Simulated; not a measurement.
# Mn2S2, a composed functional: a self-consistent calculation at fixed positions

Program: an electronic-structure code (development build), plane waves with its own PAW datasets. The cell is disordered. It was generated, and needn't be a real material.

## Input

Lengths are in Å, energies in eV and positions fractional. Keys for the starting density, mixing and convergence are left out.

```yaml
crystal:
  lattice:
    - [3.462065, 0.784002, 0.163889]
    - [-0.760544, 4.913277, -0.058014]
    - [0.038309, -0.113316, 5.411746]
  atoms:
    - { symbol: Mn, position: [0.117151, 0.381705, 0.454577] }
    - { symbol: Mn, position: [0.538265, 0.488077, 0.946588] }
    - { symbol: S, position: [0.676685, 0.990729, 0.204545] }
    - { symbol: S, position: [0.046422, 0.920209, 0.764452] }
kpoints:
  mp_grid: { grid: [5, 4, 4], shift: [0.0, 0.0, 0.0] }
magnetization:
  spin_polarized: false
scf:
  occupations: { method: tetrahedron }
  lower_state_search: "off"
hamiltonian:
  pseudopotentials: { kind: paw }
  xc:
    exchange: { pbe: { weight: 1.0, kappa: 0.801, mu: 0.1863 } }
    correlation: lda
basis:
  ecutwfc: 420
```

## Result

- Free energy: -9645.1010 eV per cell, -2411.2753 eV per atom (its zero depends on the PAW datasets)
- Valence electrons: 42
- k-points at the start of the run: 42
- Spin: not polarised

Electrons near each atom are the smooth valence density's integral over a sphere (radii in Å: Mn 1.40, S 1.32). The spheres may overlap, only waves up to 11 Å⁻¹ are summed, and the values aren't ionic charges.

| Atom | Electrons |
|---|---|
| Mn 1 | 13.73 |
| Mn 2 | 13.74 |
| S 3 | 4.97 |
| S 4 | 4.96 |

Long-wave Fourier components of the smooth valence density, as its integral over the cell times exp(-iG·r), in electrons:

| h k l | d, Å | Re | Im |
|---|---|---|---|
| 0 0 1 | 5.403 | 1.50 | 0.80 |
| 0 1 0 | 4.957 | -13.9 | -7.24 |
| 0 1 -1 | 3.722 | 1.93 | 8.61 |
| 0 1 1 | 3.587 | -4.82 | 5.09 |
| 1 0 0 | 3.541 | -0.96 | -2.96 |
| 1 0 1 | 3.033 | -16.8 | 7.67 |
| 1 1 0 | 2.982 | 1.09 | 0.96 |
| 1 0 -1 | 2.895 | -16.6 | 11.3 |
| 1 -1 0 | 2.790 | 9.23 | 7.26 |
| 0 0 2 | 2.701 | 11.8 | 10.4 |
| 1 1 1 | 2.634 | 19.6 | 7.64 |
| 1 1 -1 | 2.588 | 16.0 | -9.32 |
| 1 -1 1 | 2.543 | 15.4 | -6.22 |
| 0 2 0 | 2.478 | 12.4 | 12.1 |

This state isn't known to be the ground state.
